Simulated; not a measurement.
# SO4Zn, PBE with spin-orbit coupling: a self-consistent calculation at fixed positions

Program: an electronic-structure code (development build), plane waves with its own PAW datasets. The cell is strained, with displaced atoms. It was generated, and needn't be a real material.

## Input

Lengths are in Å, energies in eV and positions fractional. Keys for the starting density, mixing and convergence are left out.

```yaml
crystal:
  lattice:
    - [0.070699, 3.617562, 3.704608]
    - [3.642357, -0.034064, 3.80937]
    - [3.581227, 3.661195, 0.027066]
  atoms:
    - { symbol: S, position: [0.970869, 0.034862, 0.983957] }
    - { symbol: O, position: [0.876772, 0.852208, 0.909996] }
    - { symbol: O, position: [0.882914, 0.892188, 0.336571] }
    - { symbol: O, position: [0.375601, 0.857745, 0.870482] }
    - { symbol: O, position: [0.884182, 0.343099, 0.877181] }
    - { symbol: Zn, position: [0.747743, 0.751851, 0.750432] }
kpoints:
  mp_grid: { grid: [4, 4, 4], shift: [0.0, 0.0, 0.0] }
magnetization:
  noncollinear: true
  spin_orbit: true
scf:
  occupations: { method: fermi_dirac }
hamiltonian:
  pseudopotentials: { kind: paw_fr }
  xc: pbe
basis:
  ecutwfc: 420
```

## Result

- Free energy: -6484.2054 eV per cell, -1080.7009 eV per atom (its zero depends on the PAW datasets)
- Energy extrapolated to zero smearing: -6484.2054 eV per cell
- Valence electrons: 42
- k-points at the start of the run: 36
- Spin: spinor wavefunctions, with every site's spin moment under 0.01 μB

Electrons near each atom are the smooth valence density's integral over a sphere (radii in Å: S 1.32, O 0.95, Zn 1.40). The spheres may overlap, only waves up to 11 Å⁻¹ are summed, and the values aren't ionic charges.

| Atom | Electrons |
|---|---|
| S 1 | 9.85 |
| O 2 | 6.04 |
| O 3 | 6.04 |
| O 4 | 6.00 |
| O 5 | 6.24 |
| Zn 6 | 14.59 |

Long-wave Fourier components of the smooth valence density, as its integral over the cell times exp(-iG·r), in electrons:

| h k l | d, Å | Re | Im |
|---|---|---|---|
| 0 1 0 | 4.298 | 11.3 | 16.3 |
| 1 1 1 | 4.247 | 12.5 | -15.2 |
| 0 0 1 | 4.204 | 12.5 | 15.7 |
| 1 0 0 | 4.139 | 10.9 | 17.0 |
| 1 1 0 | 3.741 | -4.80 | -0.13 |
| 1 0 1 | 3.656 | -3.71 | 0.51 |
| 0 1 1 | 3.575 | -4.94 | -0.03 |
| 0 1 -1 | 2.643 | 9.44 | 1.68 |
| 1 2 1 | 2.632 | 9.49 | -1.10 |
| 2 1 1 | 2.587 | 9.30 | 0.83 |
| 1 1 2 | 2.560 | 9.55 | 1.28 |
| 1 -1 0 | 2.552 | 9.13 | 2.00 |
| 1 0 -1 | 2.539 | 9.23 | 2.20 |
| 1 2 0 | 2.277 | -4.10 | -2.95 |

This state isn't known to be the ground state.
